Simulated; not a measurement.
# Li2GeTeCl6, PBE: a self-consistent calculation at fixed positions

Program: an electronic-structure code (development build), plane waves with its own PAW datasets. The cell is a known structure type with other elements put in, at an estimated volume. It was generated, and needn't be a real material.

## Input

Lengths are in Å, energies in eV and positions fractional. Keys for the starting density, mixing and convergence are left out.

```yaml
crystal:
  lattice:
    - [3.192681, 5.529883, 0.0]
    - [-3.192681, 5.529883, 0.0]
    - [0.0, -3.686588, 6.10716]
  atoms:
    - { symbol: Li, position: [0.30167, 0.30167, 0.90501] }
    - { symbol: Li, position: [0.03233, 0.03233, 0.09699] }
    - { symbol: Ge, position: [0.50701, 0.50701, 0.52103] }
    - { symbol: Te, position: [0.82695, 0.82695, 0.48085] }
    - { symbol: Cl, position: [0.873, 0.617, 0.725] }
    - { symbol: Cl, position: [0.235, 0.873, 0.725] }
    - { symbol: Cl, position: [0.617, 0.235, 0.725] }
    - { symbol: Cl, position: [0.103, 0.455, 0.275] }
    - { symbol: Cl, position: [0.717, 0.103, 0.275] }
    - { symbol: Cl, position: [0.455, 0.717, 0.275] }
kpoints:
  mp_grid: { grid: [4, 4, 3], shift: [0.0, 0.0, 0.0] }
magnetization:
  spin_polarized: false
scf:
  occupations: { method: fermi_dirac }
  lower_state_search: "off"
hamiltonian:
  pseudopotentials: { kind: paw }
  xc: pbe
basis:
  ecutwfc: 420
```

## Result

- Free energy: -18165.0188 eV per cell, -1816.5019 eV per atom (its zero depends on the PAW datasets)
- Energy extrapolated to zero smearing: -18164.9244 eV per cell
- Valence electrons: 78
- k-points at the start of the run: 26
- Spin: not polarised

Electrons near each atom are the smooth valence density's integral over a sphere (radii in Å: Li 1.40, Ge 1.40, Te 1.40, Cl 1.28). The spheres may overlap, only waves up to 11 Å⁻¹ are summed, and the values aren't ionic charges.

| Atom | Electrons |
|---|---|
| Li 1 | 2.41 |
| Li 2 | 2.39 |
| Ge 3 | 12.99 |
| Te 4 | 14.32 |
| Cl 5 | 6.33 |
| Cl 6 | 6.33 |
| Cl 7 | 6.33 |
| Cl 8 | 6.33 |
| Cl 9 | 6.33 |
| Cl 10 | 6.33 |

Long-wave Fourier components of the smooth valence density, as its integral over the cell times exp(-iG·r), in electrons:

| h k l | d, Å | Re | Im |
|---|---|---|---|
| 0 0 1 | 6.107 | -27.4 | -0.04 |
| 0 1 0 | 5.294 | -6.28 | 12.1 |
| 1 0 0 | 5.294 | -6.28 | 12.1 |
| 1 1 -1 | 5.294 | -6.28 | -12.1 |
| 1 1 0 | 4.734 | 6.61 | 12.2 |
| 0 1 -1 | 4.734 | 6.61 | -12.2 |
| 1 0 -1 | 4.734 | 6.61 | -12.2 |
| 0 1 1 | 3.527 | 7.28 | -13.4 |
| 1 0 1 | 3.527 | 7.28 | -13.4 |
| 1 1 -2 | 3.527 | 7.28 | 13.4 |
| 1 2 -1 | 3.193 | 12.6 | 0.07 |
| 2 1 -1 | 3.193 | 12.6 | -0.07 |
| 1 -1 0 | 3.193 | 12.6 | 0.07 |
| 0 1 -2 | 3.055 | -3.34 | 5.24 |

This state isn't known to be the ground state.
